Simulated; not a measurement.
# Tb5Ru4Si6, a composed functional: a self-consistent calculation at fixed positions

Program: an electronic-structure code (development build), plane waves with its own PAW datasets. The cell is a known structure type with other elements put in, then strained and with its atoms displaced. It was generated, and needn't be a real material.

## Input

Lengths are in Å, energies in eV and positions fractional. Keys for the starting density, mixing and convergence are left out.

```yaml
crystal:
  lattice:
    - [-2.11879, 4.699415, 6.88266]
    - [4.163215, 0.010303, -0.02988]
    - [2.143299, 4.637393, -6.830667]
  atoms:
    - { symbol: Tb, position: [0.024082, 0.038911, 0.996848] }
    - { symbol: Tb, position: [0.285875, 0.308163, 0.724112] }
    - { symbol: Tb, position: [0.719339, 0.787447, 0.279565] }
    - { symbol: Tb, position: [0.655118, 0.455053, 0.683888] }
    - { symbol: Tb, position: [0.333532, 0.406241, 0.338711] }
    - { symbol: Ru, position: [0.465678, 0.178548, 0.087586] }
    - { symbol: Ru, position: [0.917485, 0.261758, 0.568944] }
    - { symbol: Ru, position: [0.558268, 0.823317, 0.89727] }
    - { symbol: Ru, position: [0.067715, 0.814525, 0.406276] }
    - { symbol: Si, position: [0.728435, 0.29541, 0.007141] }
    - { symbol: Si, position: [0.001901, 0.336013, 0.268185] }
    - { symbol: Si, position: [0.244141, 0.650912, 0.968636] }
    - { symbol: Si, position: [0.041628, 0.716943, 0.744795] }
    - { symbol: Si, position: [0.387037, 0.878613, 0.586498] }
    - { symbol: Si, position: [0.588162, 0.093819, 0.395567] }
kpoints:
  mp_grid: { grid: [3, 5, 3], shift: [0.5, 0.0, 0.5] }
magnetization:
  spin_polarized: false
scf:
  occupations: { method: fermi_dirac }
  lower_state_search: "off"
hamiltonian:
  pseudopotentials: { kind: paw }
  xc:
    exchange: { pbe: { weight: 1.0, kappa: 1.253, mu: 0.1587 } }
    correlation: lyp
basis:
  ecutwfc: 420
```

## Result

- Free energy: -76409.6571 eV per cell, -5093.9771 eV per atom (its zero depends on the PAW datasets)
- Energy extrapolated to zero smearing: -76407.8456 eV per cell
- Valence electrons: 183
- k-points at the start of the run: 23
- Spin: not polarised

Electrons near each atom are the smooth valence density's integral over a sphere (radii in Å: Tb 1.40, Ru 1.40, Si 1.40). The spheres may overlap, only waves up to 11 Å⁻¹ are summed, and the values aren't ionic charges.

| Atom | Electrons |
|---|---|
| Tb 1 | 16.94 |
| Tb 2 | 17.24 |
| Tb 3 | 17.24 |
| Tb 4 | 17.11 |
| Tb 5 | 17.18 |
| Ru 6 | 15.28 |
| Ru 7 | 15.17 |
| Ru 8 | 15.34 |
| Ru 9 | 15.40 |
| Si 10 | 3.83 |
| Si 11 | 3.82 |
| Si 12 | 3.82 |
| Si 13 | 3.87 |
| Si 14 | 3.85 |
| Si 15 | 3.79 |

Long-wave Fourier components of the smooth valence density, as its integral over the cell times exp(-iG·r), in electrons:

| h k l | d, Å | Re | Im |
|---|---|---|---|
| 1 0 0 | 7.751 | -9.62 | -1.18 |
| 0 0 1 | 7.673 | -5.57 | 0.94 |
| 1 0 -1 | 6.841 | -15.4 | 3.76 |
| 1 0 1 | 4.668 | -14.6 | -4.11 |
| 2 0 -1 | 4.116 | 14.8 | -9.16 |
| 1 0 -2 | 4.080 | 13.5 | -4.24 |
| 1 -1 -1 | 3.999 | 3.48 | 9.87 |
| 0 1 0 | 3.967 | 1.05 | -15.4 |
| 2 0 0 | 3.876 | 10.0 | -7.41 |
| 0 0 2 | 3.837 | -5.77 | 7.13 |
| 0 1 1 | 3.809 | 43.0 | -9.97 |
| 1 -1 0 | 3.795 | 36.7 | 0.47 |
| 2 0 -2 | 3.420 | 34.2 | 2.95 |
| 2 -1 -1 | 3.343 | 13.1 | -4.33 |

This state isn't known to be the ground state.
